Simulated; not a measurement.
# LaHg3, r2SCAN: a self-consistent calculation at fixed positions

Program: an electronic-structure code (development build), plane waves with its own PAW datasets. The cell is a known structure type with other elements put in, then strained and with its atoms displaced. It was generated, and needn't be a real material.

## Input

Lengths are in Å, energies in eV and positions fractional. Keys for the starting density, mixing and convergence are left out.

```yaml
crystal:
  lattice:
    - [4.669795, 0.066819, 0.170677]
    - [0.066819, 4.804934, 0.023508]
    - [0.170677, 0.023508, 4.639623]
  atoms:
    - { symbol: La, position: [0.940372, 0.987256, 0.989769] }
    - { symbol: Hg, position: [0.946201, 0.588685, 0.478322] }
    - { symbol: Hg, position: [0.456615, 0.948166, 0.541263] }
    - { symbol: Hg, position: [0.550565, 0.451476, 0.052791] }
kpoints:
  mp_grid: { grid: [4, 4, 4], shift: [0.5, 0.5, 0.5] }
magnetization:
  spin_polarized: false
scf:
  occupations: { method: fermi_dirac }
  lower_state_search: "off"
hamiltonian:
  pseudopotentials: { kind: paw }
  xc: r2scan
basis:
  ecutwfc: 500
```

## Result

- Free energy: -47749.0104 eV per cell, -11937.2526 eV per atom (its zero depends on the PAW datasets)
- Energy extrapolated to zero smearing: -47748.9549 eV per cell
- Valence electrons: 71
- k-points at the start of the run: 32
- Spin: not polarised

Electrons near each atom are the smooth valence density's integral over a sphere (radii in Å: La 1.40, Hg 1.40). The spheres may overlap, only waves up to 11 Å⁻¹ are summed, and the values aren't ionic charges.

| Atom | Electrons |
|---|---|
| La 1 | 8.26 |
| Hg 2 | 18.72 |
| Hg 3 | 18.68 |
| Hg 4 | 18.68 |

Long-wave Fourier components of the smooth valence density, as its integral over the cell times exp(-iG·r), in electrons:

| h k l | d, Å | Re | Im |
|---|---|---|---|
| 0 1 0 | 4.803 | -7.05 | 9.57 |
| 1 0 0 | 4.659 | -9.40 | 8.60 |
| 0 0 1 | 4.630 | -9.61 | -2.85 |
| 1 0 1 | 3.411 | -5.08 | 4.30 |
| 1 1 0 | 3.392 | -6.76 | -2.72 |
| 0 1 1 | 3.348 | -10.2 | -5.43 |
| 0 1 -1 | 3.320 | -7.13 | -24.1 |
| 1 -1 0 | 3.299 | -6.56 | -16.4 |
| 1 0 -1 | 3.170 | -10.5 | 5.25 |
| 1 1 1 | 2.817 | 37.1 | 0.66 |
| 1 -1 1 | 2.747 | 26.7 | -1.90 |
| 1 1 -1 | 2.662 | 31.3 | 9.20 |
| 1 -1 -1 | 2.630 | 32.4 | 7.38 |
| 0 2 0 | 2.402 | 23.0 | 3.24 |

This state isn't known to be the ground state.
